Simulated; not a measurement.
# Na4HgP2Ge2Ba2Zn2, PBEsol: a self-consistent calculation at fixed positions

Program: an electronic-structure code (development build), plane waves with its own PAW datasets. The cell is a stack of two films. It was generated, and needn't be a real material.

## Input

Lengths are in Å, energies in eV and positions fractional. Keys for the starting density, mixing and convergence are left out.

```yaml
crystal:
  lattice:
    - [4.921173, -0.002349, -0.037445]
    - [-1.301171, -8.711685, -0.080122]
    - [-0.068658, 0.088204, 8.901652]
  atoms:
    - { symbol: Na, position: [0.531867, 0.310368, 0.16141] }
    - { symbol: Na, position: [0.879775, 0.907734, 0.261739] }
    - { symbol: Hg, position: [0.412832, 0.059358, 0.464627] }
    - { symbol: P, position: [0.102926, 0.420156, 0.013309] }
    - { symbol: P, position: [0.292186, 0.804336, 0.415035] }
    - { symbol: Na, position: [0.279176, 0.764391, 0.089152] }
    - { symbol: Na, position: [0.169226, 0.457634, 0.355607] }
    - { symbol: Ge, position: [0.820566, 0.577153, 0.931308] }
    - { symbol: Ge, position: [0.308328, 0.07017, 0.758357] }
    - { symbol: Ba, position: [0.821287, 0.328535, 0.607235] }
    - { symbol: Ba, position: [0.809414, 0.839284, 0.619133] }
    - { symbol: Zn, position: [0.814238, 0.068245, 0.898795] }
    - { symbol: Zn, position: [0.33263, 0.576402, 0.796318] }
kpoints:
  mp_grid: { grid: [4, 2, 2], shift: [0.0, 0.5, 0.0] }
magnetization:
  spin_polarized: false
scf:
  occupations: { method: gaussian, width: 0.0452 }
  lower_state_search: "off"
hamiltonian:
  pseudopotentials: { kind: paw }
  xc: pbesol
basis:
  ecutwfc: 420
```

## Result

- Free energy: -47845.2823 eV per cell, -3680.4063 eV per atom (its zero depends on the PAW datasets)
- Energy extrapolated to zero smearing: -47845.2779 eV per cell
- Valence electrons: 138
- k-points at the start of the run: 8
- Spin: not polarised

Electrons near each atom are the smooth valence density's integral over a sphere (radii in Å: Na 1.40, Hg 1.40, P 1.39, Ge 1.40, Ba 1.40, Zn 1.40). The spheres may overlap, only waves up to 11 Å⁻¹ are summed, and the values aren't ionic charges.

| Atom | Electrons |
|---|---|
| Na 1 | 8.24 |
| Na 2 | 8.29 |
| Hg 3 | 18.84 |
| P 4 | 4.41 |
| P 5 | 4.61 |
| Na 6 | 8.26 |
| Na 7 | 8.25 |
| Ge 8 | 12.91 |
| Ge 9 | 12.74 |
| Ba 10 | 7.36 |
| Ba 11 | 7.44 |
| Zn 12 | 10.97 |
| Zn 13 | 11.09 |

Long-wave Fourier components of the smooth valence density, as its integral over the cell times exp(-iG·r), in electrons:

| h k l | d, Å | Re | Im |
|---|---|---|---|
| 0 0 1 | 8.899 | 0.29 | 14.1 |
| 0 1 0 | 8.711 | 12.7 | -0.94 |
| 0 1 -1 | 6.289 | -23.8 | 6.81 |
| 0 1 1 | 6.163 | -20.4 | 9.62 |
| 1 0 0 | 4.867 | -7.17 | -10.1 |
| 1 -1 0 | 4.544 | -13.5 | -10.5 |
| 0 0 2 | 4.450 | 1.92 | 17.7 |
| 0 2 0 | 4.356 | 27.5 | -13.1 |
| 1 0 -1 | 4.303 | 15.0 | 12.7 |
| 1 0 1 | 4.238 | 7.58 | 13.1 |
| 1 -1 -1 | 4.057 | 7.21 | 4.04 |
| 1 -1 1 | 4.036 | 4.97 | 8.35 |
| 1 1 0 | 4.005 | -9.43 | 10.2 |
| 0 1 -2 | 3.996 | 1.53 | -0.19 |

This state isn't known to be the ground state.
